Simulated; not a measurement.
# Ca2Se2, a composed functional: a self-consistent calculation at fixed positions

Program: an electronic-structure code (development build), plane waves with its own PAW datasets. The cell is disordered. It was generated, and needn't be a real material.

## Input

Lengths are in Å, energies in eV and positions fractional. Keys for the starting density, mixing and convergence are left out.

```yaml
crystal:
  lattice:
    - [4.683357, -0.23986, 0.221911]
    - [0.520535, 5.511566, -0.501366]
    - [-0.178837, 0.366927, 4.229921]
  atoms:
    - { symbol: Ca, position: [0.342316, 0.188043, 0.228245] }
    - { symbol: Ca, position: [0.820503, 0.577048, 0.490608] }
    - { symbol: Se, position: [0.835514, 0.076535, 0.777121] }
    - { symbol: Se, position: [0.251812, 0.691244, 0.986748] }
kpoints:
  mp_grid: { grid: [4, 3, 4], shift: [0.5, 0.5, 0.0] }
magnetization:
  spin_polarized: false
scf:
  occupations: { method: fermi_dirac }
  lower_state_search: "off"
hamiltonian:
  pseudopotentials: { kind: paw }
  xc: { exchange: r2scan, correlation: pbesol }
basis:
  ecutwfc: 500
```

## Result

- Free energy: -14625.4701 eV per cell, -3656.3675 eV per atom (its zero depends on the PAW datasets)
- Energy extrapolated to zero smearing: -14625.4701 eV per cell
- Valence electrons: 52
- k-points at the start of the run: 24
- Spin: not polarised

Electrons near each atom are the smooth valence density's integral over a sphere (radii in Å: Ca 1.40, Se 1.40). The spheres may overlap, only waves up to 11 Å⁻¹ are summed, and the values aren't ionic charges.

| Atom | Electrons |
|---|---|
| Ca 1 | 8.34 |
| Ca 2 | 8.33 |
| Se 3 | 15.08 |
| Se 4 | 15.10 |

Long-wave Fourier components of the smooth valence density, as its integral over the cell times exp(-iG·r), in electrons:

| h k l | d, Å | Re | Im |
|---|---|---|---|
| 0 1 0 | 5.554 | 3.47 | 3.04 |
| 1 0 0 | 4.691 | 5.92 | -1.42 |
| 0 0 1 | 4.249 | 9.35 | 6.74 |
| 1 1 0 | 3.654 | 10.6 | 8.19 |
| 1 -1 0 | 3.518 | -6.80 | 5.16 |
| 0 1 -1 | 3.388 | 4.01 | -1.55 |
| 0 1 1 | 3.362 | 2.28 | 14.3 |
| 1 0 1 | 3.151 | -15.4 | -6.91 |
| 1 0 -1 | 3.148 | 11.1 | -24.2 |
| 0 2 0 | 2.777 | -2.50 | -23.5 |
| 1 1 -1 | 2.777 | 19.4 | -6.98 |
| 1 1 1 | 2.764 | 9.71 | 22.5 |
| 1 -1 1 | 2.718 | -23.9 | 6.93 |
| 1 -1 -1 | 2.702 | 5.68 | 13.1 |

This state isn't known to be the ground state.
